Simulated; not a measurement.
# YSi2Rh2, PBE: a self-consistent calculation at fixed positions

Program: an electronic-structure code (development build), plane waves with its own PAW datasets. The cell is a known structure type with other elements put in, then strained and with its atoms displaced. It was generated, and needn't be a real material.

## Input

Lengths are in Å, energies in eV and positions fractional. Keys for the starting density, mixing and convergence are left out.

```yaml
crystal:
  lattice:
    - [-0.00315, 4.103434, 0.028908]
    - [4.158147, -0.00315, 0.032931]
    - [2.038662, 2.01605, -4.87204]
  atoms:
    - { symbol: "Y", position: [0.991062, 0.977787, 0.013082] }
    - { symbol: Si, position: [0.390784, 0.361848, 0.243362] }
    - { symbol: Si, position: [0.59197, 0.654782, 0.756242] }
    - { symbol: Rh, position: [0.800465, 0.256642, 0.477014] }
    - { symbol: Rh, position: [0.254046, 0.748538, 0.51555] }
kpoints:
  mp_grid: { grid: [5, 5, 4], shift: [0.0, 0.0, 0.5] }
magnetization:
  spin_polarized: false
scf:
  occupations: { method: gaussian, width: 0.214 }
  lower_state_search: "off"
hamiltonian:
  pseudopotentials: { kind: paw }
  xc: pbe
basis:
  ecutwfc: 420
```

## Result

- Free energy: -17931.1858 eV per cell, -3586.2372 eV per atom (its zero depends on the PAW datasets)
- Energy extrapolated to zero smearing: -17931.1611 eV per cell
- Valence electrons: 53
- k-points at the start of the run: 50
- Spin: not polarised

Electrons near each atom are the smooth valence density's integral over a sphere (radii in Å: Y 1.40, Si 1.40, Rh 1.40). The spheres may overlap, only waves up to 11 Å⁻¹ are summed, and the values aren't ionic charges.

| Atom | Electrons |
|---|---|
| Y 1 | 8.86 |
| Si 2 | 3.90 |
| Si 3 | 3.89 |
| Rh 4 | 16.54 |
| Rh 5 | 16.56 |

Long-wave Fourier components of the smooth valence density, as its integral over the cell times exp(-iG·r), in electrons:

| h k l | d, Å | Re | Im |
|---|---|---|---|
| 0 0 1 | 4.902 | -19.9 | -1.32 |
| 0 1 0 | 3.850 | 3.73 | 1.07 |
| 0 1 1 | 3.806 | 1.17 | 0.53 |
| 1 0 0 | 3.804 | 7.32 | -0.42 |
| 1 0 1 | 3.766 | 3.75 | -0.20 |
| 1 -1 0 | 2.923 | -13.7 | 3.06 |
| 1 1 1 | 2.918 | -13.7 | 4.05 |
| 0 1 -1 | 2.589 | 7.94 | 0.80 |
| 1 0 -1 | 2.574 | 0.12 | 1.61 |
| 0 1 2 | 2.550 | 8.82 | -0.01 |
| 1 0 2 | 2.539 | 3.26 | -0.16 |
| 1 1 0 | 2.531 | 21.7 | -2.56 |
| 1 -1 1 | 2.512 | 21.6 | -3.12 |
| 1 -1 -1 | 2.509 | 21.6 | -3.08 |

This state isn't known to be the ground state.
